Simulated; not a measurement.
# YbIn5Co, PBE +U: a self-consistent calculation at fixed positions

Program: an electronic-structure code (development build), plane waves with its own PAW datasets. The cell matches entry 1536992 of the Crystallography Open Database, at 1.040 times its volume per atom.

## Input

Lengths are in Å, energies in eV and positions fractional. Keys for the starting density, mixing and convergence are left out.

```yaml
crystal:
  lattice:
    - [4.61947626, 0.0, 0.0]
    - [0.0, 4.61947626, 0.0]
    - [0.0, 0.0, 7.53160057]
  atoms:
    - { symbol: Yb, position: [0.0, 0.0, 0.0], spin: 1.0 }
    - { symbol: In, position: [0.5, 0.5, 0.0] }
    - { symbol: In, position: [0.5, 0.0, 0.30469] }
    - { symbol: In, position: [0.0, 0.5, 0.30469] }
    - { symbol: In, position: [0.5, 0.0, 0.69531] }
    - { symbol: In, position: [0.0, 0.5, 0.69531] }
    - { symbol: Co, position: [0.0, 0.0, 0.5], spin: -3.0 }
kpoints:
  mp_grid: { grid: [4, 4, 3], shift: [0.5, 0.5, 0.0] }
magnetization:
  spin_polarized: true
scf:
  occupations: { method: fermi_dirac, width: 0.0104 }
hamiltonian:
  pseudopotentials: { kind: paw }
  xc: pbe
  hubbard:
    projectors: all-electron-ortho-atomic
    sites:
      - { species: Co, l: d, u: 2.99, j: 0.47 }
      - { species: Yb, l: f, u: 7.75, j: 0.58 }
basis:
  ecutwfc: 420
```

## Result

- Free energy: -46909.6570 eV per cell, -6701.3796 eV per atom (its zero depends on the PAW datasets)
- Energy extrapolated to zero smearing: -46909.6570 eV per cell
- Valence electrons: 106
- k-points at the start of the run: 6
- Spin: collinear
- Total spin moment of the cell: about -1.0 μB

Electrons near each atom are the smooth valence density's integral over a sphere (radii in Å: Yb 1.40, In 1.40, Co 1.39). The spheres may overlap, only waves up to 11 Å⁻¹ are summed, and the values aren't ionic charges. The spin moments are the program's own, from other spheres that don't overlap.

| Atom | Electrons | Spin moment, μB |
|---|---|---|
| Yb 1 | 22.19 | 0.02 |
| In 2 | 11.48 | 0.01 |
| In 3 | 11.49 | 0.01 |
| In 4 | 11.49 | 0.01 |
| In 5 | 11.49 | 0.01 |
| In 6 | 11.49 | 0.01 |
| Co 7 | 16.55 | -1.17 |

Long-wave Fourier components of the smooth valence density, as its integral over the cell times exp(-iG·r), in electrons:

| h k l | d, Å | Re | Im |
|---|---|---|---|
| 0 0 1 | 7.532 | 2.10 | 0.00 |
| 0 1 0 | 4.620 | 24.9 | 0.00 |
| 1 0 0 | 4.620 | 24.9 | 0.00 |
| 0 1 1 | 3.938 | -4.57 | 0.00 |
| 0 1 -1 | 3.938 | -4.57 | 0.00 |
| 1 0 1 | 3.938 | -4.57 | 0.00 |
| 1 0 -1 | 3.938 | -4.57 | 0.00 |
| 0 0 2 | 3.766 | 13.8 | 0.00 |
| 1 1 0 | 3.267 | 6.05 | 0.00 |
| 1 -1 0 | 3.267 | 6.05 | 0.00 |
| 1 1 1 | 2.997 | 21.5 | 0.00 |
| 1 1 -1 | 2.997 | 21.5 | 0.00 |
| 1 -1 1 | 2.997 | 21.5 | 0.00 |
| 1 -1 -1 | 2.997 | 21.5 | 0.00 |

This state isn't known to be the ground state.
